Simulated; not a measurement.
# Hg2La2Cs2Se6, r2SCAN with spin-orbit coupling: a self-consistent calculation at fixed positions

Program: an electronic-structure code (development build), plane waves with its own PAW datasets. The cell matches entry 4313796 of the Crystallography Open Database, at 1.048 times its volume per atom.

## Input

Lengths are in Å, energies in eV and positions fractional. Keys for the starting density, mixing and convergence are left out.

```yaml
crystal:
  lattice:
    - [4.469169, 0.0, 0.0]
    - [2.234585, -7.987211, 0.0]
    - [0.0, 0.0, -11.583967]
  atoms:
    - { symbol: Hg, position: [0.45581, 0.08838, 0.75] }
    - { symbol: Hg, position: [0.54419, 0.91162, 0.25] }
    - { symbol: La, position: [0.0, 0.0, 0.0] }
    - { symbol: La, position: [0.0, 0.0, 0.5] }
    - { symbol: Cs, position: [0.74254, 0.51492, 0.75] }
    - { symbol: Cs, position: [0.25746, 0.48508, 0.25] }
    - { symbol: Se, position: [0.37349, 0.25302, 0.9474] }
    - { symbol: Se, position: [0.62651, 0.74698, 0.4474] }
    - { symbol: Se, position: [0.62651, 0.74698, 0.0526] }
    - { symbol: Se, position: [0.37349, 0.25302, 0.5526] }
    - { symbol: Se, position: [0.06187, 0.87626, 0.75] }
    - { symbol: Se, position: [0.93813, 0.12374, 0.25] }
kpoints:
  mp_grid: { grid: [4, 3, 2], shift: [0.5, 0.5, 0.0] }
magnetization:
  noncollinear: true
  spin_orbit: true
scf:
  occupations: { method: methfessel_paxton, width: 0.0301 }
hamiltonian:
  pseudopotentials: { kind: paw_fr }
  xc: r2scan
basis:
  ecutwfc: 500
```

## Result

- Free energy: -84320.7129 eV per cell, -7026.7261 eV per atom (its zero depends on the PAW datasets)
- Energy extrapolated to zero smearing: -84320.7129 eV per cell
- Valence electrons: 176
- k-points at the start of the run: 12
- Spin: spinor wavefunctions, with every site's spin moment under 0.01 μB

Electrons near each atom are the smooth valence density's integral over a sphere (radii in Å: Hg 1.40, La 1.40, Cs 1.40, Se 1.40). The spheres may overlap, only waves up to 11 Å⁻¹ are summed, and the values aren't ionic charges.

| Atom | Electrons |
|---|---|
| Hg 1 | 18.59 |
| Hg 2 | 18.59 |
| La 3 | 8.10 |
| La 4 | 8.10 |
| Cs 5 | 6.68 |
| Cs 6 | 6.68 |
| Se 7 | 15.04 |
| Se 8 | 15.04 |
| Se 9 | 15.04 |
| Se 10 | 15.04 |
| Se 11 | 15.06 |
| Se 12 | 15.06 |

Long-wave Fourier components of the smooth valence density, as its integral over the cell times exp(-iG·r), in electrons:

| h k l | d, Å | Re | Im |
|---|---|---|---|
| 0 1 0 | 7.987 | 55.3 | 0.00 |
| 0 1 1 | 6.576 | 16.1 | 0.00 |
| 0 1 -1 | 6.576 | -16.1 | 0.00 |
| 0 0 2 | 5.792 | -14.9 | 0.00 |
| 0 1 2 | 4.689 | -23.2 | 0.00 |
| 0 1 -2 | 4.689 | -23.2 | 0.00 |
| 1 0 0 | 4.304 | -30.5 | 0.00 |
| 1 1 0 | 4.304 | -30.5 | 0.00 |
| 1 0 1 | 4.034 | 20.5 | 0.00 |
| 1 0 -1 | 4.034 | -20.5 | 0.00 |
| 1 1 1 | 4.034 | -20.5 | 0.00 |
| 1 1 -1 | 4.034 | 20.5 | 0.00 |
| 0 2 0 | 3.994 | -16.5 | 0.00 |
| 0 2 1 | 3.776 | 2.22 | 0.00 |

This state isn't known to be the ground state.
